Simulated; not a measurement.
# Ru2, PBE: a self-consistent calculation at fixed positions

Program: an electronic-structure code (development build), plane waves with its own PAW datasets. The system is an isolated atom, molecule or cluster in a periodic box.

## Input

Lengths are in Å, energies in eV and positions fractional. Keys for the starting density, mixing and convergence are left out.

```yaml
crystal:
  lattice:
    - [7.327661, 0.0, 0.0]
    - [0.0, 8.343093, 0.0]
    - [0.0, 0.0, 10.752567]
  atoms:
    - { symbol: Ru, position: [0.062828, 0.639222, 0.559041] }
    - { symbol: Ru, position: [0.229351, 0.295032, 0.696164] }
kpoints:
  mp_grid: { grid: [1, 1, 1], shift: [0.0, 0.0, 0.0] }
magnetization:
  spin_polarized: false
scf:
  occupations: { method: fermi_dirac }
  lower_state_search: "off"
hamiltonian:
  pseudopotentials: { kind: paw }
  xc: pbe
basis:
  ecutwfc: 420
```

## Result

- Free energy: -11742.5626 eV per cell, -5871.2813 eV per atom (its zero depends on the PAW datasets)
- Energy extrapolated to zero smearing: -11742.0456 eV per cell
- Valence electrons: 32
- k-points at the start of the run: 1
- Spin: not polarised

Electrons near each atom are the smooth valence density's integral over a sphere (radii in Å: Ru 1.40). The spheres may overlap, only waves up to 11 Å⁻¹ are summed, and the values aren't ionic charges.

| Atom | Electrons |
|---|---|
| Ru 1 | 14.48 |
| Ru 2 | 14.48 |

Long-wave Fourier components of the smooth valence density, as its integral over the cell times exp(-iG·r), in electrons:

| h k l | d, Å | Re | Im |
|---|---|---|---|
| 0 0 1 | 10.753 | -19.3 | 20.0 |
| 0 1 0 | 8.343 | -13.8 | -2.89 |
| 1 0 0 | 7.328 | 15.3 | -20.0 |
| 0 1 1 | 6.592 | 18.7 | -12.7 |
| 0 1 -1 | 6.592 | 1.02 | 1.62 |
| 1 0 1 | 6.055 | 2.40 | 16.0 |
| 1 0 -1 | 6.055 | -27.5 | 3.20 |
| 1 1 0 | 5.506 | -17.4 | 15.0 |
| 1 -1 0 | 5.506 | 0.29 | -0.61 |
| 0 0 2 | 5.376 | -0.57 | -17.6 |
| 1 1 1 | 4.901 | 1.48 | -25.7 |
| 1 1 -1 | 4.901 | 14.3 | 1.29 |
| 1 -1 1 | 4.901 | 3.95 | 10.6 |
| 1 -1 -1 | 4.901 | 9.63 | -3.22 |

This state isn't known to be the ground state.
